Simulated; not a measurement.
# Ni2Tm4Sn4, PBE: a self-consistent calculation at fixed positions

Program: an electronic-structure code (development build), plane waves with its own PAW datasets. The cell is a known structure type with other elements put in, then strained and with its atoms displaced. It was generated, and needn't be a real material.

## Input

Lengths are in Å, energies in eV and positions fractional. Keys for the starting density, mixing and convergence are left out.

```yaml
crystal:
  lattice:
    - [3.989039, -0.018349, 0.066267]
    - [-2.01041, 3.77711, 0.00842]
    - [0.222976, 0.161449, 14.2479]
  atoms:
    - { symbol: Ni, position: [0.023836, 0.011393, 0.246937] }
    - { symbol: Ni, position: [0.006445, 0.014995, 0.743868] }
    - { symbol: Tm, position: [0.329093, 0.658088, 0.616228] }
    - { symbol: Tm, position: [0.678174, 0.347041, 0.122766] }
    - { symbol: Tm, position: [0.300576, 0.652356, 0.886834] }
    - { symbol: Tm, position: [0.66734, 0.32003, 0.376457] }
    - { symbol: Sn, position: [0.018143, 0.006718, 0.994672] }
    - { symbol: Sn, position: [0.967363, 0.979291, 0.49793] }
    - { symbol: Sn, position: [0.344886, 0.671635, 0.254826] }
    - { symbol: Sn, position: [0.678018, 0.350739, 0.747058] }
kpoints:
  mp_grid: { grid: [5, 5, 2], shift: [0.0, 0.0, 0.5] }
magnetization:
  spin_polarized: false
scf:
  occupations: { method: fermi_dirac }
  lower_state_search: "off"
hamiltonian:
  pseudopotentials: { kind: paw }
  xc: pbe
basis:
  ecutwfc: 420
```

## Result

- Free energy: -87424.3089 eV per cell, -8742.4309 eV per atom (its zero depends on the PAW datasets)
- Energy extrapolated to zero smearing: -87423.5918 eV per cell
- Valence electrons: 184
- k-points at the start of the run: 25
- Spin: not polarised

Electrons near each atom are the smooth valence density's integral over a sphere (radii in Å: Ni 1.38, Tm 1.40, Sn 1.40). The spheres may overlap, only waves up to 11 Å⁻¹ are summed, and the values aren't ionic charges.

| Atom | Electrons |
|---|---|
| Ni 1 | 17.96 |
| Ni 2 | 17.92 |
| Tm 3 | 21.01 |
| Tm 4 | 20.96 |
| Tm 5 | 21.01 |
| Tm 6 | 21.02 |
| Sn 7 | 12.48 |
| Sn 8 | 12.45 |
| Sn 9 | 12.74 |
| Sn 10 | 12.69 |

Long-wave Fourier components of the smooth valence density, as its integral over the cell times exp(-iG·r), in electrons:

| h k l | d, Å | Re | Im |
|---|---|---|---|
| 0 0 1 | 14.239 | -0.65 | -1.48 |
| 0 0 2 | 7.120 | -27.5 | -0.60 |
| 0 0 3 | 4.747 | 3.65 | 4.55 |
| 0 1 0 | 3.767 | 1.37 | -2.13 |
| 0 1 1 | 3.662 | -26.1 | -2.51 |
| 0 1 -1 | 3.622 | 21.3 | 0.92 |
| 0 0 4 | 3.560 | -1.22 | 5.65 |
| 1 -1 0 | 3.538 | 2.45 | -0.49 |
| 1 0 0 | 3.511 | 8.60 | -2.34 |
| 1 -1 1 | 3.448 | -25.4 | -2.24 |
| 1 0 1 | 3.440 | 27.0 | 0.15 |
| 1 -1 -1 | 3.419 | 23.9 | -3.78 |
| 1 0 -1 | 3.378 | -21.2 | -7.13 |
| 0 1 2 | 3.361 | -3.12 | 6.56 |

This state isn't known to be the ground state.
